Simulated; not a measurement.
# La4Co4Al2C2, a composed functional: a self-consistent calculation at fixed positions

Program: an electronic-structure code (development build), plane waves with its own PAW datasets. The cell is a slab in vacuum. It was generated, and needn't be a real material.

## Input

Lengths are in Å, energies in eV and positions fractional. Keys for the starting density, mixing and convergence are left out.

```yaml
crystal:
  lattice:
    - [4.223798, 0.0, 0.0]
    - [-2.05802, -5.464968, 0.0]
    - [0.0, 0.0, 20.766854]
  atoms:
    - { symbol: La, position: [0.931408, 0.845204, 0.23042] }
    - { symbol: La, position: [0.192107, 0.475514, 0.479038] }
    - { symbol: La, position: [0.376875, 0.70029, 0.07269] }
    - { symbol: La, position: [0.656205, 0.333699, 0.322581] }
    - { symbol: Co, position: [0.098162, 0.15183, 0.096302] }
    - { symbol: Co, position: [0.360288, 0.767475, 0.34803] }
    - { symbol: Co, position: [0.207052, 0.406369, 0.201311] }
    - { symbol: Co, position: [0.466598, 0.030299, 0.452976] }
    - { symbol: Al, position: [0.674147, 0.273462, 0.150868] }
    - { symbol: Al, position: [0.918894, 0.891623, 0.398385] }
    - { symbol: C, position: [0.03127, 0.969687, 0.025129] }
    - { symbol: C, position: [0.287333, 0.587896, 0.275544] }
kpoints:
  mp_grid: { grid: [5, 4, 1], shift: [0.5, 0.0, 0.0] }
magnetization:
  spin_polarized: false
scf:
  occupations: { method: fermi_dirac }
  lower_state_search: "off"
hamiltonian:
  pseudopotentials: { kind: paw }
  xc: { exchange: { b88: 0.18, slater: 0.82 }, correlation: lyp }
basis:
  ecutwfc: 420
```

## Result

- Free energy: -45914.6165 eV per cell, -3826.2180 eV per atom (its zero depends on the PAW datasets)
- Energy extrapolated to zero smearing: -45914.4199 eV per cell
- Valence electrons: 126
- k-points at the start of the run: 11
- Spin: not polarised

Electrons near each atom are the smooth valence density's integral over a sphere (radii in Å: La 1.40, Co 1.39, Al 1.40, C 1.06). The spheres may overlap, only waves up to 11 Å⁻¹ are summed, and the values aren't ionic charges.

| Atom | Electrons |
|---|---|
| La 1 | 8.23 |
| La 2 | 8.12 |
| La 3 | 8.13 |
| La 4 | 8.23 |
| Co 5 | 17.03 |
| Co 6 | 17.11 |
| Co 7 | 17.05 |
| Co 8 | 16.44 |
| Al 9 | 2.21 |
| Al 10 | 2.20 |
| C 11 | 3.46 |
| C 12 | 3.87 |

Long-wave Fourier components of the smooth valence density, as its integral over the cell times exp(-iG·r), in electrons:

| h k l | d, Å | Re | Im |
|---|---|---|---|
| 0 0 1 | 20.767 | -8.66 | -79.5 |
| 0 0 2 | 10.383 | 0.37 | 0.20 |
| 0 0 3 | 6.922 | -8.68 | -25.9 |
| 0 1 0 | 5.465 | 5.33 | -1.13 |
| 0 1 1 | 5.285 | -1.15 | -4.93 |
| 0 1 -1 | 5.285 | -2.79 | -13.7 |
| 0 0 4 | 5.192 | -0.62 | -0.05 |
| 0 1 2 | 4.836 | 1.97 | 0.37 |
| 0 1 -2 | 4.836 | 41.5 | -8.41 |
| 0 1 3 | 4.289 | -0.71 | -1.97 |
| 0 1 -3 | 4.289 | 6.96 | 47.2 |
| 0 0 5 | 4.153 | -10.9 | -14.7 |
| 1 0 0 | 3.953 | -4.85 | -39.7 |
| 1 -1 0 | 3.927 | -6.39 | 23.6 |

This state isn't known to be the ground state.
